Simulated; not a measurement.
# RuN, r2SCAN: a self-consistent calculation at fixed positions

Program: an electronic-structure code (development build), plane waves with its own PAW datasets. The cell is a known structure type with other elements put in, at an estimated volume. It was generated, and needn't be a real material.

## Input

Lengths are in Å, energies in eV and positions fractional. Keys for the starting density, mixing and convergence are left out.

```yaml
crystal:
  lattice:
    - [0.0, 1.99131785, 1.99131785]
    - [1.99131785, 0.0, 1.99131785]
    - [1.99131785, 1.99131785, 0.0]
  atoms:
    - { symbol: Ru, position: [0.5, 0.5, 0.5] }
    - { symbol: "N", position: [0.0, 0.0, 0.0] }
kpoints:
  mp_grid: { grid: [8, 8, 8], shift: [0.0, 0.0, 0.0] }
magnetization:
  spin_polarized: false
scf:
  occupations: { method: fermi_dirac }
  lower_state_search: "off"
hamiltonian:
  pseudopotentials: { kind: paw }
  xc: r2scan
basis:
  ecutwfc: 500
```

## Result

- Free energy: -6272.7449 eV per cell, -3136.3724 eV per atom (its zero depends on the PAW datasets)
- Energy extrapolated to zero smearing: -6272.7076 eV per cell
- Valence electrons: 21
- k-points at the start of the run: 29
- Spin: not polarised

Electrons near each atom are the smooth valence density's integral over a sphere (radii in Å: Ru 1.40, N 1.02). The spheres may overlap, only waves up to 11 Å⁻¹ are summed, and the values aren't ionic charges.

| Atom | Electrons |
|---|---|
| Ru 1 | 16.56 |
| N 2 | 5.47 |

Long-wave Fourier components of the smooth valence density, as its integral over the cell times exp(-iG·r), in electrons:

| h k l | d, Å | Re | Im |
|---|---|---|---|
| 0 0 1 | 2.299 | -4.62 | 0.00 |
| 0 1 0 | 2.299 | -4.62 | 0.00 |
| 1 0 0 | 2.299 | -4.62 | 0.00 |
| 1 1 1 | 2.299 | -4.62 | 0.00 |
| 0 1 1 | 1.991 | 7.87 | 0.00 |
| 1 0 1 | 1.991 | 7.87 | 0.00 |
| 1 1 0 | 1.991 | 7.87 | 0.00 |
| 0 1 -1 | 1.408 | 3.47 | 0.00 |
| 1 0 -1 | 1.408 | 3.47 | 0.00 |
| 1 1 2 | 1.408 | 3.47 | 0.00 |
| 1 2 1 | 1.408 | 3.47 | 0.00 |
| 1 -1 0 | 1.408 | 3.47 | 0.00 |
| 2 1 1 | 1.408 | 3.47 | 0.00 |
| 0 1 2 | 1.201 | -0.90 | 0.00 |

This state isn't known to be the ground state.
